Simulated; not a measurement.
# Ca4Cd2As4, r2SCAN: a self-consistent calculation at fixed positions

Program: an electronic-structure code (development build), plane waves with its own PAW datasets. The cell is strained, with displaced atoms. It was generated, and needn't be a real material.

## Input

Lengths are in Å, energies in eV and positions fractional. Keys for the starting density, mixing and convergence are left out.

```yaml
crystal:
  lattice:
    - [4.190518, 0.054901, -0.002287]
    - [1.990283, -7.540866, -0.355685]
    - [0.003783, -0.3068, -7.312552]
  atoms:
    - { symbol: Ca, position: [0.32056, 0.402615, 0.426318] }
    - { symbol: Ca, position: [0.688125, 0.592724, 0.944259] }
    - { symbol: Ca, position: [0.465902, 0.065855, 0.76239] }
    - { symbol: Ca, position: [0.512359, 0.932887, 0.284645] }
    - { symbol: Cd, position: [0.08874, 0.80337, 0.605014] }
    - { symbol: Cd, position: [0.908095, 0.191577, 0.101552] }
    - { symbol: As, position: [0.090287, 0.86892, 0.978175] }
    - { symbol: As, position: [0.925194, 0.139797, 0.485826] }
    - { symbol: As, position: [0.324538, 0.35523, 0.999552] }
    - { symbol: As, position: [0.692695, 0.642358, 0.490213] }
kpoints:
  mp_grid: { grid: [5, 3, 3], shift: [0.5, 0.0, 0.5] }
magnetization:
  spin_polarized: false
scf:
  occupations: { method: fermi_dirac }
  lower_state_search: "off"
hamiltonian:
  pseudopotentials: { kind: paw }
  xc: r2scan
basis:
  ecutwfc: 500
```

## Result

- Free energy: -43291.1068 eV per cell, -4329.1107 eV per atom (its zero depends on the PAW datasets)
- Energy extrapolated to zero smearing: -43291.1067 eV per cell
- Valence electrons: 140
- k-points at the start of the run: 23
- Spin: not polarised

Electrons near each atom are the smooth valence density's integral over a sphere (radii in Å: Ca 1.40, Cd 1.40, As 1.40). The spheres may overlap, only waves up to 11 Å⁻¹ are summed, and the values aren't ionic charges.

| Atom | Electrons |
|---|---|
| Ca 1 | 8.48 |
| Ca 2 | 8.50 |
| Ca 3 | 8.53 |
| Ca 4 | 8.59 |
| Cd 5 | 18.94 |
| Cd 6 | 18.99 |
| As 7 | 14.24 |
| As 8 | 14.30 |
| As 9 | 14.37 |
| As 10 | 14.35 |

Long-wave Fourier components of the smooth valence density, as its integral over the cell times exp(-iG·r), in electrons:

| h k l | d, Å | Re | Im |
|---|---|---|---|
| 0 1 0 | 7.545 | 15.4 | -0.57 |
| 0 0 1 | 7.290 | -0.60 | -0.55 |
| 0 1 1 | 5.492 | -18.8 | -18.3 |
| 0 1 -1 | 5.025 | 17.8 | -20.9 |
| 1 0 0 | 4.065 | 18.5 | -1.02 |
| 1 1 0 | 4.009 | 20.6 | -1.49 |
| 0 2 0 | 3.772 | -18.0 | -0.44 |
| 0 0 2 | 3.645 | 49.8 | -9.28 |
| 1 0 -1 | 3.583 | -9.48 | -9.93 |
| 1 1 1 | 3.553 | -8.13 | 2.50 |
| 1 0 1 | 3.519 | 8.17 | -7.16 |
| 0 2 1 | 3.479 | 0.19 | 16.1 |
| 1 1 -1 | 3.474 | 13.1 | 1.40 |
| 0 1 2 | 3.402 | -15.9 | -11.9 |

This state isn't known to be the ground state.
